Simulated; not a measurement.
# Tm5Sb4, PBE: a self-consistent calculation at fixed positions

Program: an electronic-structure code (development build), plane waves with its own PAW datasets. The cell is a known structure type with other elements put in, then strained and with its atoms displaced. It was generated, and needn't be a real material.

## Input

Lengths are in Å, energies in eV and positions fractional. Keys for the starting density, mixing and convergence are left out.

```yaml
crystal:
  lattice:
    - [1.0e-05, 2.5e-05, 3.859717]
    - [5.512506, -5.511242, 1.929838]
    - [5.513437, 5.512184, -1.929809]
  atoms:
    - { symbol: Tm, position: [0.003541, 0.002657, 0.000386] }
    - { symbol: Sb, position: [0.291974, 0.756393, 0.328678] }
    - { symbol: Sb, position: [0.069012, 0.654652, 0.763401] }
    - { symbol: Sb, position: [0.736198, 0.219352, 0.660582] }
    - { symbol: Sb, position: [0.96156, 0.347899, 0.234398] }
    - { symbol: Tm, position: [0.336769, 0.942998, 0.671173] }
    - { symbol: Tm, position: [0.294043, 0.338757, 0.937843] }
    - { symbol: Tm, position: [0.652439, 0.056974, 0.337418] }
    - { symbol: Tm, position: [0.701054, 0.665222, 0.069742] }
kpoints:
  mp_grid: { grid: [5, 3, 3], shift: [0.5, 0.5, 0.5] }
magnetization:
  spin_polarized: false
scf:
  occupations: { method: fermi_dirac }
  lower_state_search: "off"
hamiltonian:
  pseudopotentials: { kind: paw }
  xc: pbe
basis:
  ecutwfc: 420
```

## Result

- Free energy: -90498.3453 eV per cell, -10055.3717 eV per atom (its zero depends on the PAW datasets)
- Energy extrapolated to zero smearing: -90497.4960 eV per cell
- Valence electrons: 175
- k-points at the start of the run: 23
- Spin: not polarised

Electrons near each atom are the smooth valence density's integral over a sphere (radii in Å: Tm 1.40, Sb 1.40). The spheres may overlap, only waves up to 11 Å⁻¹ are summed, and the values aren't ionic charges.

| Atom | Electrons |
|---|---|
| Tm 1 | 20.99 |
| Sb 2 | 13.30 |
| Sb 3 | 13.27 |
| Sb 4 | 13.35 |
| Sb 5 | 13.29 |
| Tm 6 | 21.06 |
| Tm 7 | 21.05 |
| Tm 8 | 21.03 |
| Tm 9 | 21.10 |

Long-wave Fourier components of the smooth valence density, as its integral over the cell times exp(-iG·r), in electrons:

| h k l | d, Å | Re | Im |
|---|---|---|---|
| 0 0 1 | 7.796 | 27.9 | -0.85 |
| 0 1 0 | 7.795 | 26.8 | 0.29 |
| 0 1 1 | 5.513 | -17.9 | 2.90 |
| 0 1 -1 | 5.512 | -23.1 | -2.10 |
| 0 0 2 | 3.898 | -7.66 | -1.33 |
| 0 2 0 | 3.897 | 0.15 | -3.26 |
| 1 1 0 | 3.643 | 0.78 | -0.69 |
| 1 0 -1 | 3.643 | -6.71 | -4.09 |
| 1 0 0 | 3.643 | 4.20 | -2.74 |
| 1 1 -1 | 3.643 | -4.74 | -4.47 |
| 0 1 2 | 3.487 | 10.7 | -3.26 |
| 0 2 1 | 3.486 | -10.2 | 3.99 |
| 0 1 -2 | 3.486 | -12.5 | -3.01 |
| 0 2 -1 | 3.486 | 7.68 | 0.75 |

This state isn't known to be the ground state.
